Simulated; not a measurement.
# N2H12B2, PBE: a self-consistent calculation at fixed positions

Program: an electronic-structure code (development build), plane waves with its own PAW datasets. The cell matches entry 4116439 of the Crystallography Open Database, at 1.040 times its volume per atom.

## Input

Lengths are in Å, energies in eV and positions fractional. Keys for the starting density, mixing and convergence are left out.

```yaml
crystal:
  lattice:
    - [5.465194, 0.0, 0.0]
    - [0.0, 4.950584, 0.0]
    - [0.0, 0.0, 5.050872]
  atoms:
    - { symbol: "N", position: [0.0, 0.235, 0.314] }
    - { symbol: "N", position: [0.5, 0.765, 0.814] }
    - { symbol: H, position: [0.0, 0.453, 0.341] }
    - { symbol: H, position: [0.5, 0.547, 0.841] }
    - { symbol: H, position: [0.14, 0.148, 0.397] }
    - { symbol: H, position: [0.36, 0.852, 0.897] }
    - { symbol: H, position: [0.86, 0.148, 0.397] }
    - { symbol: H, position: [0.64, 0.852, 0.897] }
    - { symbol: B, position: [0.0, 0.185, 0.0] }
    - { symbol: B, position: [0.5, 0.815, 0.5] }
    - { symbol: H, position: [0.0, 0.957, 0.94] }
    - { symbol: H, position: [0.5, 0.043, 0.44] }
    - { symbol: H, position: [0.185, 0.264, 0.9] }
    - { symbol: H, position: [0.315, 0.736, 0.4] }
    - { symbol: H, position: [0.815, 0.264, 0.9] }
    - { symbol: H, position: [0.685, 0.736, 0.4] }
kpoints:
  mp_grid: { grid: [4, 4, 4], shift: [0.0, 0.0, 0.0] }
magnetization:
  spin_polarized: false
scf:
  occupations: { method: tetrahedron }
  lower_state_search: "off"
hamiltonian:
  pseudopotentials: { kind: paw }
  xc: pbe
basis:
  ecutwfc: 420
```

## Result

- Free energy: -1273.8863 eV per cell, -79.6179 eV per atom (its zero depends on the PAW datasets)
- Valence electrons: 28
- k-points at the start of the run: 27
- Spin: not polarised

Electrons near each atom are the smooth valence density's integral over a sphere (radii in Å: N 1.02, H 0.66, B 1.15). The spheres may overlap, only waves up to 11 Å⁻¹ are summed, and the values aren't ionic charges.

| Atom | Electrons |
|---|---|
| N 1 | 5.61 |
| N 2 | 5.61 |
| H 3 | 0.82 |
| H 4 | 0.82 |
| H 5 | 1.04 |
| H 6 | 1.04 |
| H 7 | 1.04 |
| H 8 | 1.04 |
| B 9 | 3.76 |
| B 10 | 3.76 |
| H 11 | 0.82 |
| H 12 | 0.82 |
| H 13 | 0.80 |
| H 14 | 0.80 |
| H 15 | 0.80 |
| H 16 | 0.80 |

Long-wave Fourier components of the smooth valence density, as its integral over the cell times exp(-iG·r), in electrons:

| h k l | d, Å | Re | Im |
|---|---|---|---|
| 0 1 0 | 4.951 | 4.41 | 0.00 |
| 1 0 1 | 3.709 | 1.27 | -7.71 |
| 1 0 -1 | 3.709 | 1.27 | 7.71 |
| 1 1 0 | 3.669 | 0.00 | -13.7 |
| 1 -1 0 | 3.669 | 0.00 | 13.7 |
| 0 1 1 | 3.535 | -6.72 | -0.60 |
| 0 1 -1 | 3.535 | 6.72 | -0.60 |
| 1 1 1 | 2.969 | 2.00 | 0.15 |
| 1 1 -1 | 2.969 | 2.00 | -0.15 |
| 1 -1 1 | 2.969 | 2.00 | 0.15 |
| 1 -1 -1 | 2.969 | 2.00 | -0.15 |
| 2 0 0 | 2.733 | 8.91 | 0.00 |
| 0 0 2 | 2.525 | 0.08 | 10.4 |
| 0 2 0 | 2.475 | -8.15 | 0.00 |

This state isn't known to be the ground state.
